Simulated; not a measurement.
# O8W2Mn2, r2SCAN: a self-consistent calculation at fixed positions

Program: an electronic-structure code (development build), plane waves with its own PAW datasets. The cell matches entry 8103676 of the Crystallography Open Database, at 1.018 times its volume per atom.

## Input

Lengths are in Å, energies in eV and positions fractional. Keys for the starting density, mixing and convergence are left out.

```yaml
crystal:
  lattice:
    - [4.85194354, 0.0, 0.0]
    - [0.0, 5.78394961, 0.0]
    - [-0.10335953, 0.0, 5.0181476]
  atoms:
    - { symbol: O, position: [0.2524, 0.3707, 0.3918] }
    - { symbol: O, position: [0.7476, 0.3707, 0.1082] }
    - { symbol: O, position: [0.7476, 0.6293, 0.6082] }
    - { symbol: O, position: [0.2524, 0.6293, 0.8918] }
    - { symbol: O, position: [0.2132, 0.1026, 0.9394] }
    - { symbol: O, position: [0.7868, 0.1026, 0.5606] }
    - { symbol: O, position: [0.7868, 0.8974, 0.0606] }
    - { symbol: O, position: [0.2132, 0.8974, 0.4394] }
    - { symbol: W, position: [0.0, 0.1853, 0.25] }
    - { symbol: W, position: [0.0, 0.8147, 0.75] }
    - { symbol: Mn, position: [0.5, 0.6866, 0.25] }
    - { symbol: Mn, position: [0.5, 0.3134, 0.75] }
kpoints:
  mp_grid: { grid: [4, 3, 4], shift: [0.0, 0.0, 0.0] }
magnetization:
  spin_polarized: false
scf:
  occupations: { method: fermi_dirac }
  lower_state_search: "off"
hamiltonian:
  pseudopotentials: { kind: paw }
  xc: r2scan
basis:
  ecutwfc: 500
```

## Result

- Free energy: -33150.4001 eV per cell, -2762.5333 eV per atom (its zero depends on the PAW datasets)
- Energy extrapolated to zero smearing: -33150.1872 eV per cell
- Valence electrons: 106
- k-points at the start of the run: 20
- Spin: not polarised

Electrons near each atom are the smooth valence density's integral over a sphere (radii in Å: O 0.95, W 1.40, Mn 1.40). The spheres may overlap, only waves up to 11 Å⁻¹ are summed, and the values aren't ionic charges.

| Atom | Electrons |
|---|---|
| O 1 | 5.80 |
| O 2 | 5.80 |
| O 3 | 5.80 |
| O 4 | 5.80 |
| O 5 | 5.77 |
| O 6 | 5.77 |
| O 7 | 5.77 |
| O 8 | 5.77 |
| W 9 | 13.57 |
| W 10 | 13.57 |
| Mn 11 | 14.16 |
| Mn 12 | 14.16 |

Long-wave Fourier components of the smooth valence density, as its integral over the cell times exp(-iG·r), in electrons:

| h k l | d, Å | Re | Im |
|---|---|---|---|
| 0 1 0 | 5.784 | 1.19 | 0.00 |
| 1 0 0 | 4.851 | -0.04 | 0.00 |
| 0 1 1 | 3.790 | 0.54 | 0.00 |
| 0 1 -1 | 3.790 | -0.54 | 0.00 |
| 1 1 0 | 3.717 | 19.5 | 0.00 |
| 1 -1 0 | 3.717 | 19.5 | 0.00 |
| 1 1 -1 | 3.010 | 31.4 | 0.00 |
| 1 -1 -1 | 3.010 | -31.4 | 0.00 |
| 1 1 1 | 2.965 | -30.3 | 0.00 |
| 1 -1 1 | 2.965 | 30.3 | 0.00 |
| 0 2 0 | 2.892 | -19.7 | 0.00 |
| 0 0 2 | 2.509 | -15.2 | 0.00 |
| 0 2 1 | 2.506 | -6.03 | 0.00 |
| 0 2 -1 | 2.506 | 6.03 | 0.00 |

This state isn't known to be the ground state.
